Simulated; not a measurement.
# Cu6S6, r2SCAN: a self-consistent calculation at fixed positions

Program: an electronic-structure code (development build), plane waves with its own PAW datasets. The cell matches entry 9008388 of the Crystallography Open Database, at 1.027 times its volume per atom.

## Input

Lengths are in Å, energies in eV and positions fractional. Keys for the starting density, mixing and convergence are left out.

```yaml
crystal:
  lattice:
    - [3.82534871, 0.0, 0.0]
    - [-1.91267435, 3.31285065, 0.0]
    - [0.0, 0.0, 16.48702392]
  atoms:
    - { symbol: Cu, position: [0.33333, 0.66667, 0.75] }
    - { symbol: Cu, position: [0.66666, 0.33333, 0.25] }
    - { symbol: Cu, position: [0.33333, 0.66667, 0.1072] }
    - { symbol: Cu, position: [0.66666, 0.33333, 0.6072] }
    - { symbol: Cu, position: [0.33333, 0.66667, 0.3928] }
    - { symbol: Cu, position: [0.66667, 0.33334, 0.8928] }
    - { symbol: S, position: [0.33333, 0.66667, 0.25] }
    - { symbol: S, position: [0.66666, 0.33333, 0.75] }
    - { symbol: S, position: [0.0, 0.0, 0.0611] }
    - { symbol: S, position: [0.0, 0.0, 0.5611] }
    - { symbol: S, position: [0.0, 0.0, 0.4389] }
    - { symbol: S, position: [0.0, 0.0, 0.9389] }
kpoints:
  mp_grid: { grid: [5, 5, 2], shift: [0.0, 0.0, 0.5] }
magnetization:
  spin_polarized: false
scf:
  occupations: { method: fermi_dirac }
  lower_state_search: "off"
hamiltonian:
  pseudopotentials: { kind: paw }
  xc: r2scan
basis:
  ecutwfc: 500
```

## Result

- Free energy: -45225.6281 eV per cell, -3768.8023 eV per atom (its zero depends on the PAW datasets)
- Energy extrapolated to zero smearing: -45225.5665 eV per cell
- Valence electrons: 150
- k-points at the start of the run: 5
- Spin: not polarised

Electrons near each atom are the smooth valence density's integral over a sphere (radii in Å: Cu 1.40, S 1.32). The spheres may overlap, only waves up to 11 Å⁻¹ are summed, and the values aren't ionic charges.

| Atom | Electrons |
|---|---|
| Cu 1 | 18.85 |
| Cu 2 | 18.85 |
| Cu 3 | 18.66 |
| Cu 4 | 18.66 |
| Cu 5 | 18.66 |
| Cu 6 | 18.66 |
| S 7 | 5.60 |
| S 8 | 5.60 |
| S 9 | 5.59 |
| S 10 | 5.59 |
| S 11 | 5.59 |
| S 12 | 5.59 |

Long-wave Fourier components of the smooth valence density, as its integral over the cell times exp(-iG·r), in electrons:

| h k l | d, Å | Re | Im |
|---|---|---|---|
| 0 0 2 | 8.243 | -15.7 | 0.00 |
| 0 0 4 | 4.122 | -17.9 | 0.00 |
| 1 -1 0 | 3.313 | -36.7 | 0.00 |
| 0 1 0 | 3.313 | -36.7 | 0.00 |
| 1 0 0 | 3.313 | -36.7 | 0.00 |
| 1 0 1 | 3.248 | -11.6 | 0.00 |
| 1 0 -1 | 3.248 | 11.6 | 0.00 |
| 1 -1 1 | 3.248 | 11.6 | 0.00 |
| 1 -1 -1 | 3.248 | -11.6 | 0.00 |
| 0 1 1 | 3.248 | 11.6 | 0.00 |
| 0 1 -1 | 3.248 | -11.6 | 0.00 |
| 1 -1 2 | 3.074 | 18.5 | 0.00 |
| 1 -1 -2 | 3.074 | 18.5 | 0.00 |
| 0 1 2 | 3.074 | 18.5 | 0.00 |

This state isn't known to be the ground state.
